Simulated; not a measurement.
# I4Bi4, r2SCAN: a self-consistent calculation at fixed positions

Program: an electronic-structure code (development build), plane waves with its own PAW datasets. The cell is strained, with displaced atoms. It was generated, and needn't be a real material.

## Input

Lengths are in Å, energies in eV and positions fractional. Keys for the starting density, mixing and convergence are left out.

```yaml
crystal:
  lattice:
    - [-0.011875, 4.329409, -0.054864]
    - [7.14655, -2.183986, -0.077761]
    - [3.34246, 0.115051, -9.337912]
  atoms:
    - { symbol: I, position: [0.878546, 0.719066, 0.627793] }
    - { symbol: I, position: [0.106152, 0.29839, 0.373978] }
    - { symbol: Bi, position: [0.131783, 0.405431, 0.745977] }
    - { symbol: Bi, position: [0.74255, 0.581116, 0.30526] }
    - { symbol: Bi, position: [0.88642, 0.680174, 0.963387] }
    - { symbol: Bi, position: [0.153757, 0.32123, 0.029224] }
    - { symbol: I, position: [0.534465, 0.109063, 0.806139] }
    - { symbol: I, position: [0.529478, 0.932763, 0.206059] }
kpoints:
  mp_grid: { grid: [5, 3, 2], shift: [0.0, 0.0, 0.0] }
magnetization:
  spin_polarized: false
scf:
  occupations: { method: fermi_dirac }
  lower_state_search: "off"
hamiltonian:
  pseudopotentials: { kind: paw }
  xc: r2scan
basis:
  ecutwfc: 500
```

## Result

- Free energy: -79756.2202 eV per cell, -9969.5275 eV per atom (its zero depends on the PAW datasets)
- Energy extrapolated to zero smearing: -79756.2172 eV per cell
- Valence electrons: 128
- k-points at the start of the run: 16
- Spin: not polarised

Electrons near each atom are the smooth valence density's integral over a sphere (radii in Å: I 1.40, Bi 1.40). The spheres may overlap, only waves up to 11 Å⁻¹ are summed, and the values aren't ionic charges.

| Atom | Electrons |
|---|---|
| I 1 | 15.16 |
| I 2 | 15.16 |
| Bi 3 | 12.93 |
| Bi 4 | 12.77 |
| Bi 5 | 12.75 |
| Bi 6 | 12.90 |
| I 7 | 15.16 |
| I 8 | 15.13 |

Long-wave Fourier components of the smooth valence density, as the integral over the cell of the density times exp(-iG·r), in electrons:

| h k l | d, Å | Re | Im |
|---|---|---|---|
| 0 0 1 | 9.285 | 9.62 | 1.17 |
| 0 1 0 | 6.687 | -14.9 | -3.77 |
| 0 1 1 | 6.644 | 8.47 | -5.31 |
| 0 1 -1 | 4.700 | 3.68 | -1.98 |
| 0 1 2 | 4.655 | 12.0 | -3.98 |
| 0 0 2 | 4.643 | -21.2 | 8.92 |
| 1 -1 0 | 4.135 | 1.50 | 3.17 |
| 1 0 0 | 4.101 | 14.4 | 6.86 |
| 1 0 1 | 3.950 | -5.55 | 3.81 |
| 1 -1 -1 | 3.901 | -21.9 | 6.50 |
| 1 -1 1 | 3.665 | 4.94 | -4.38 |
| 1 0 -1 | 3.580 | -8.84 | -10.8 |
| 0 2 1 | 3.571 | 17.6 | -8.13 |
| 0 2 0 | 3.344 | -12.8 | 0.40 |

This state isn't known to be the ground state.
